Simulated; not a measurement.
# Yb4Ir8, r2SCAN: a self-consistent calculation at fixed positions

Program: an electronic-structure code (development build), plane waves with its own PAW datasets. The cell is strained, with displaced atoms. It was generated, and needn't be a real material.

## Input

Lengths are in Å, energies in eV and positions fractional. Keys for the starting density, mixing and convergence are left out.

```yaml
crystal:
  lattice:
    - [-3.754465, 0.271157, 3.973218]
    - [3.596077, 0.052372, 3.81483]
    - [-0.218785, 7.427196, 0.323529]
  atoms:
    - { symbol: Yb, position: [0.99386, 0.997138, 0.00093] }
    - { symbol: Yb, position: [0.501466, 0.527839, 0.503648] }
    - { symbol: Yb, position: [0.036126, 0.498549, 0.25389] }
    - { symbol: Yb, position: [0.514552, 0.981283, 0.729845] }
    - { symbol: Ir, position: [0.992786, 0.226543, 0.622758] }
    - { symbol: Ir, position: [0.446431, 0.738402, 0.109702] }
    - { symbol: Ir, position: [0.285266, 0.480758, 0.878877] }
    - { symbol: Ir, position: [0.790103, 0.017888, 0.355062] }
    - { symbol: Ir, position: [0.293277, 0.977492, 0.378029] }
    - { symbol: Ir, position: [0.747291, 0.4932, 0.86122] }
    - { symbol: Ir, position: [0.982422, 0.757054, 0.627813] }
    - { symbol: Ir, position: [0.528914, 0.254042, 0.134371] }
kpoints:
  mp_grid: { grid: [4, 4, 3], shift: [0.5, 0.5, 0.0] }
magnetization:
  spin_polarized: false
scf:
  occupations: { method: gaussian, width: 0.0153 }
  lower_state_search: standard
hamiltonian:
  pseudopotentials: { kind: paw }
  xc: r2scan
basis:
  ecutwfc: 500
```

## Result

- Free energy: -150819.6101 eV per cell, -12568.3008 eV per atom (its zero depends on the PAW datasets)
- Energy extrapolated to zero smearing: -150819.6088 eV per cell
- Valence electrons: 232
- k-points at the start of the run: 24
- Spin: not polarised

Electrons near each atom are the smooth valence density's integral over a sphere (radii in Å: Yb 1.40, Ir 1.40). The spheres may overlap, only waves up to 11 Å⁻¹ are summed, and the values aren't ionic charges.

| Atom | Electrons |
|---|---|
| Yb 1 | 22.19 |
| Yb 2 | 22.20 |
| Yb 3 | 22.20 |
| Yb 4 | 22.21 |
| Ir 5 | 16.22 |
| Ir 6 | 16.34 |
| Ir 7 | 16.19 |
| Ir 8 | 16.18 |
| Ir 9 | 16.30 |
| Ir 10 | 16.29 |
| Ir 11 | 16.26 |
| Ir 12 | 16.26 |

Long-wave Fourier components of the smooth valence density, as its integral over the cell times exp(-iG·r), in electrons:

| h k l | d, Å | Re | Im |
|---|---|---|---|
| 0 0 1 | 7.398 | -2.45 | 0.28 |
| 1 0 0 | 5.436 | -3.19 | -1.31 |
| 0 1 0 | 5.233 | 1.39 | 4.44 |
| 1 0 1 | 4.607 | -5.92 | -7.60 |
| 0 1 1 | 4.304 | -3.58 | -0.89 |
| 0 1 -1 | 4.241 | 2.01 | -6.58 |
| 1 0 -1 | 4.185 | 11.6 | 3.35 |
| 1 1 0 | 3.881 | 13.8 | 1.48 |
| 0 0 2 | 3.699 | -2.59 | -4.98 |
| 1 -1 0 | 3.668 | -0.69 | 11.6 |
| 1 1 1 | 3.561 | 14.2 | 1.68 |
| 1 -1 1 | 3.363 | 4.40 | 8.31 |
| 1 1 -1 | 3.325 | -0.34 | 10.4 |
| 1 -1 -1 | 3.215 | 0.10 | -10.8 |

This state isn't known to be the ground state.
